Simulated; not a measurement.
# Br8Pb4Cl, PBE: a self-consistent calculation at fixed positions

Program: an electronic-structure code (development build), plane waves with its own PAW datasets. The cell is a crystal's, with a point defect. It was generated, and needn't be a real material.

## Input

Lengths are in Å, energies in eV and positions fractional. Keys for the starting density, mixing and convergence are left out.

```yaml
crystal:
  lattice:
    - [8.010794, -0.035197, 0.003312]
    - [-0.041665, 9.482339, -0.14852]
    - [0.001945, -0.073667, 4.651776]
  atoms:
    - { symbol: Br, position: [0.857963, 0.066462, 0.220732] }
    - { symbol: Br, position: [0.131891, 0.945141, 0.716076] }
    - { symbol: Br, position: [0.365947, 0.436344, 0.264831] }
    - { symbol: Br, position: [0.655805, 0.592327, 0.726809] }
    - { symbol: Br, position: [0.492395, 0.831059, 0.292332] }
    - { symbol: Br, position: [0.556417, 0.180836, 0.777543] }
    - { symbol: Br, position: [0.974806, 0.648264, 0.250197] }
    - { symbol: Br, position: [0.026245, 0.349132, 0.722417] }
    - { symbol: Pb, position: [0.279356, 0.074153, 0.30142] }
    - { symbol: Pb, position: [0.733924, 0.923048, 0.753494] }
    - { symbol: Pb, position: [0.756089, 0.41972, 0.251726] }
    - { symbol: Pb, position: [0.237376, 0.599134, 0.755437] }
    - { symbol: Cl, position: [0.10001, 0.282572, 0.189613] }
kpoints:
  mp_grid: { grid: [3, 2, 4], shift: [0.0, 0.5, 0.5] }
magnetization:
  spin_polarized: false
scf:
  occupations: { method: fermi_dirac }
  lower_state_search: "off"
hamiltonian:
  pseudopotentials: { kind: paw }
  xc: pbe
basis:
  ecutwfc: 420
```

## Result

- Free energy: -70976.5465 eV per cell, -5459.7343 eV per atom (its zero depends on the PAW datasets)
- Energy extrapolated to zero smearing: -70976.4919 eV per cell
- Valence electrons: 119
- k-points at the start of the run: 12
- Spin: not polarised

Electrons near each atom are the smooth valence density's integral over a sphere (radii in Å: Br 1.40, Pb 1.40, Cl 1.28). The spheres may overlap, only waves up to 11 Å⁻¹ are summed, and the values aren't ionic charges.

| Atom | Electrons |
|---|---|
| Br 1 | 6.16 |
| Br 2 | 6.15 |
| Br 3 | 6.14 |
| Br 4 | 6.10 |
| Br 5 | 6.10 |
| Br 6 | 6.07 |
| Br 7 | 6.09 |
| Br 8 | 6.15 |
| Pb 9 | 11.96 |
| Pb 10 | 11.87 |
| Pb 11 | 11.84 |
| Pb 12 | 11.79 |
| Cl 13 | 6.41 |

Long-wave Fourier components of the smooth valence density, as its integral over the cell times exp(-iG·r), in electrons:

| h k l | d, Å | Re | Im |
|---|---|---|---|
| 0 1 0 | 9.479 | -1.22 | -4.56 |
| 1 0 0 | 8.011 | 3.66 | -0.86 |
| 1 -1 0 | 6.145 | -1.61 | 5.25 |
| 1 1 0 | 6.092 | -5.64 | -3.72 |
| 0 2 0 | 4.739 | 19.9 | 0.02 |
| 0 0 1 | 4.650 | -3.45 | -4.59 |
| 0 1 -1 | 4.228 | 13.9 | -4.33 |
| 0 1 1 | 4.124 | -17.9 | 0.19 |
| 1 -2 0 | 4.095 | 17.2 | 1.53 |
| 1 2 0 | 4.063 | -19.6 | 3.59 |
| 1 0 1 | 4.023 | -0.43 | 1.42 |
| 1 0 -1 | 4.021 | 4.82 | 4.96 |
| 2 0 0 | 4.005 | -23.0 | -5.90 |
| 1 -1 1 | 3.746 | -18.3 | 2.36 |

This state isn't known to be the ground state.
